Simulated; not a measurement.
# CrF6Mg, a composed functional: a self-consistent calculation at fixed positions

Program: an electronic-structure code (development build), plane waves with its own PAW datasets. The cell is strained, with displaced atoms. It was generated, and needn't be a real material.

## Input

Lengths are in Å, energies in eV and positions fractional. Keys for the starting density, mixing and convergence are left out.

```yaml
crystal:
  lattice:
    - [4.991634, 0.035888, -0.125531]
    - [-2.464737, 4.451162, 0.117936]
    - [-0.128744, -2.924579, 4.198005]
  atoms:
    - { symbol: Cr, position: [0.019819, 0.004296, 0.013097] }
    - { symbol: F, position: [0.212846, 0.899433, 0.77051] }
    - { symbol: F, position: [0.825561, 0.076354, 0.701465] }
    - { symbol: F, position: [0.694003, 0.507444, 0.766357] }
    - { symbol: F, position: [0.738717, 0.115573, 0.194848] }
    - { symbol: F, position: [0.15366, 0.886433, 0.243124] }
    - { symbol: F, position: [0.356318, 0.470905, 0.239574] }
    - { symbol: Mg, position: [0.473012, 0.966629, 0.505626] }
kpoints:
  mp_grid: { grid: [5, 5, 4], shift: [0.5, 0.5, 0.5] }
magnetization:
  spin_polarized: false
scf:
  occupations: { method: fermi_dirac }
  lower_state_search: "off"
hamiltonian:
  pseudopotentials: { kind: paw }
  xc: { exchange: { rpbe: 0.35, slater: 0.65 }, correlation: lyp }
basis:
  ecutwfc: 420
```

## Result

- Free energy: -10002.5774 eV per cell, -1250.3222 eV per atom (its zero depends on the PAW datasets)
- Energy extrapolated to zero smearing: -10002.4024 eV per cell
- Valence electrons: 66
- k-points at the start of the run: 50
- Spin: not polarised

Electrons near each atom are the smooth valence density's integral over a sphere (radii in Å: Cr 1.40, F 0.96, Mg 1.40). The spheres may overlap, only waves up to 11 Å⁻¹ are summed, and the values aren't ionic charges.

| Atom | Electrons |
|---|---|
| Cr 1 | 15.48 |
| F 2 | 6.80 |
| F 3 | 6.76 |
| F 4 | 6.70 |
| F 5 | 6.65 |
| F 6 | 6.77 |
| F 7 | 6.72 |
| Mg 8 | 11.00 |

Long-wave Fourier components of the smooth valence density, as its integral over the cell times exp(-iG·r), in electrons:

| h k l | d, Å | Re | Im |
|---|---|---|---|
| 0 0 1 | 4.230 | 5.14 | -0.53 |
| 0 1 -1 | 4.180 | 4.82 | -2.34 |
| 1 -1 0 | 4.168 | 2.31 | -3.61 |
| 1 0 0 | 4.102 | 4.18 | -0.97 |
| 0 1 0 | 3.698 | 24.9 | 1.15 |
| 1 0 -1 | 3.661 | 25.4 | -1.78 |
| 1 -1 1 | 3.484 | 22.9 | -3.79 |
| 1 -1 -1 | 2.630 | 8.01 | -1.70 |
| 1 1 -1 | 2.574 | 3.13 | 2.75 |
| 0 1 -2 | 2.556 | 14.1 | 6.57 |
| 1 -2 1 | 2.540 | 0.50 | -0.58 |
| 1 0 1 | 2.531 | 6.15 | 1.10 |
| 2 -1 0 | 2.493 | 1.53 | -5.50 |
| 0 1 1 | 2.232 | -0.56 | -1.01 |

This state isn't known to be the ground state.
